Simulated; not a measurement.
# P2Cu3Na3, r2SCAN with spin-orbit coupling: a self-consistent calculation at fixed positions

Program: an electronic-structure code (development build), plane waves with its own PAW datasets. The cell is a known structure type with other elements put in, at an estimated volume. It was generated, and needn't be a real material.

## Input

Lengths are in Å, energies in eV and positions fractional. Keys for the starting density, mixing and convergence are left out.

```yaml
crystal:
  lattice:
    - [2.531384, 4.38448, 0.0]
    - [-2.531384, 4.38448, 0.0]
    - [0.0, -2.922987, 5.880006]
  atoms:
    - { symbol: P, position: [0.7434, 0.7434, 0.2302] }
    - { symbol: P, position: [0.2566, 0.2566, 0.7698] }
    - { symbol: Cu, position: [0.5, 0.5, 0.0], spin: 1, spin_axis: [0.0, -0.44514, 0.89546] }
    - { symbol: Cu, position: [0.0, 0.5, 0.0], spin: 1, spin_axis: [0.0, -0.44514, 0.89546] }
    - { symbol: Cu, position: [0.5, 0.0, 0.0], spin: 1, spin_axis: [0.0, -0.44514, 0.89546] }
    - { symbol: Na, position: [0.5, 0.5, 0.5] }
    - { symbol: Na, position: [0.0925, 0.0925, 0.2775] }
    - { symbol: Na, position: [0.9075, 0.9075, 0.7225] }
kpoints:
  mp_grid: { grid: [4, 4, 3], shift: [0.0, 0.0, 0.0] }
magnetization:
  noncollinear: true
  spin_orbit: true
scf:
  occupations: { method: gaussian, width: 0.0262 }
hamiltonian:
  pseudopotentials: { kind: paw_fr }
  xc: r2scan
basis:
  ecutwfc: 500
```

## Result

- Free energy: -25873.0978 eV per cell, -3234.1372 eV per atom (its zero depends on the PAW datasets)
- Energy extrapolated to zero smearing: -25873.0978 eV per cell
- Valence electrons: 94
- k-points at the start of the run: 17
- Spin: spinor wavefunctions, with every site's spin moment under 0.01 μB

Electrons near each atom are the smooth valence density's integral over a sphere (radii in Å: P 1.39, Cu 1.40, Na 1.40). The spheres may overlap, only waves up to 11 Å⁻¹ are summed, and the values aren't ionic charges.

| Atom | Electrons |
|---|---|
| P 1 | 5.71 |
| P 2 | 5.71 |
| Cu 3 | 19.50 |
| Cu 4 | 19.50 |
| Cu 5 | 19.50 |
| Na 6 | 8.28 |
| Na 7 | 8.34 |
| Na 8 | 8.34 |

Long-wave Fourier components of the smooth valence density, as its integral over the cell times exp(-iG·r), in electrons:

| h k l | d, Å | Re | Im |
|---|---|---|---|
| 0 0 1 | 5.880 | 42.9 | 0.00 |
| 0 1 0 | 4.255 | -11.7 | 0.00 |
| 1 0 0 | 4.255 | -11.7 | 0.00 |
| 1 1 -1 | 4.255 | -11.7 | 0.00 |
| 0 1 -1 | 3.926 | -8.81 | 0.00 |
| 1 0 -1 | 3.926 | -8.81 | 0.00 |
| 1 1 0 | 3.926 | -8.81 | 0.00 |
| 0 1 1 | 3.109 | -13.4 | 0.00 |
| 1 0 1 | 3.109 | -13.4 | 0.00 |
| 1 1 -2 | 3.109 | -13.4 | 0.00 |
| 0 0 2 | 2.940 | 34.0 | 0.00 |
| 0 1 -2 | 2.749 | -33.4 | 0.00 |
| 1 0 -2 | 2.749 | -33.4 | 0.00 |
| 1 1 1 | 2.749 | -33.4 | 0.00 |

This state isn't known to be the ground state.
